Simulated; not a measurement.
# ZrRh3B, PBE: a self-consistent calculation at fixed positions

Program: an electronic-structure code (development build), plane waves with its own PAW datasets. The cell is a known structure type with other elements put in, then strained and with its atoms displaced. It was generated, and needn't be a real material.

## Input

Lengths are in Å, energies in eV and positions fractional. Keys for the starting density, mixing and convergence are left out.

```yaml
crystal:
  lattice:
    - [4.008093, 0.037539, -0.003666]
    - [0.037539, 4.126066, -0.003344]
    - [-0.003666, -0.003344, 4.136824]
  atoms:
    - { symbol: Zr, position: [0.994223, 0.011803, 0.998568] }
    - { symbol: Rh, position: [0.004716, 0.494017, 0.502221] }
    - { symbol: Rh, position: [0.500581, 0.99806, 0.502754] }
    - { symbol: Rh, position: [0.504648, 0.505354, 0.004843] }
    - { symbol: B, position: [0.502845, 0.499764, 0.504579] }
kpoints:
  mp_grid: { grid: [5, 4, 4], shift: [0.0, 0.5, 0.0] }
magnetization:
  spin_polarized: false
scf:
  occupations: { method: fermi_dirac, width: 0.0419 }
  lower_state_search: "off"
hamiltonian:
  pseudopotentials: { kind: paw }
  xc: pbe
basis:
  ecutwfc: 420
```

## Result

- Free energy: -23552.0699 eV per cell, -4710.4140 eV per atom (its zero depends on the PAW datasets)
- Energy extrapolated to zero smearing: -23552.0694 eV per cell
- Valence electrons: 66
- k-points at the start of the run: 40
- Spin: not polarised

Electrons near each atom are the smooth valence density's integral over a sphere (radii in Å: Zr 1.40, Rh 1.40, B 1.15). The spheres may overlap, only waves up to 11 Å⁻¹ are summed, and the values aren't ionic charges.

| Atom | Electrons |
|---|---|
| Zr 1 | 9.97 |
| Rh 2 | 16.70 |
| Rh 3 | 16.62 |
| Rh 4 | 16.61 |
| B 5 | 3.67 |

Long-wave Fourier components of the smooth valence density, as its integral over the cell times exp(-iG·r), in electrons:

| h k l | d, Å | Re | Im |
|---|---|---|---|
| 0 0 1 | 4.137 | -7.22 | 0.14 |
| 0 1 0 | 4.125 | -7.23 | -0.49 |
| 1 0 0 | 4.008 | -7.15 | 0.36 |
| 0 1 -1 | 2.924 | -3.57 | -0.17 |
| 0 1 1 | 2.919 | -3.54 | 0.56 |
| 1 1 0 | 2.901 | -3.56 | -1.07 |
| 1 0 -1 | 2.881 | -3.54 | 0.46 |
| 1 0 1 | 2.876 | -3.52 | 1.05 |
| 1 -1 0 | 2.848 | -3.55 | 1.49 |
| 1 1 -1 | 2.378 | 28.7 | -0.08 |
| 1 1 1 | 2.373 | 28.6 | -0.99 |
| 1 -1 -1 | 2.346 | 28.2 | 0.27 |
| 1 -1 1 | 2.346 | 28.1 | -0.64 |
| 0 0 2 | 2.068 | 24.9 | -0.84 |

This state isn't known to be the ground state.
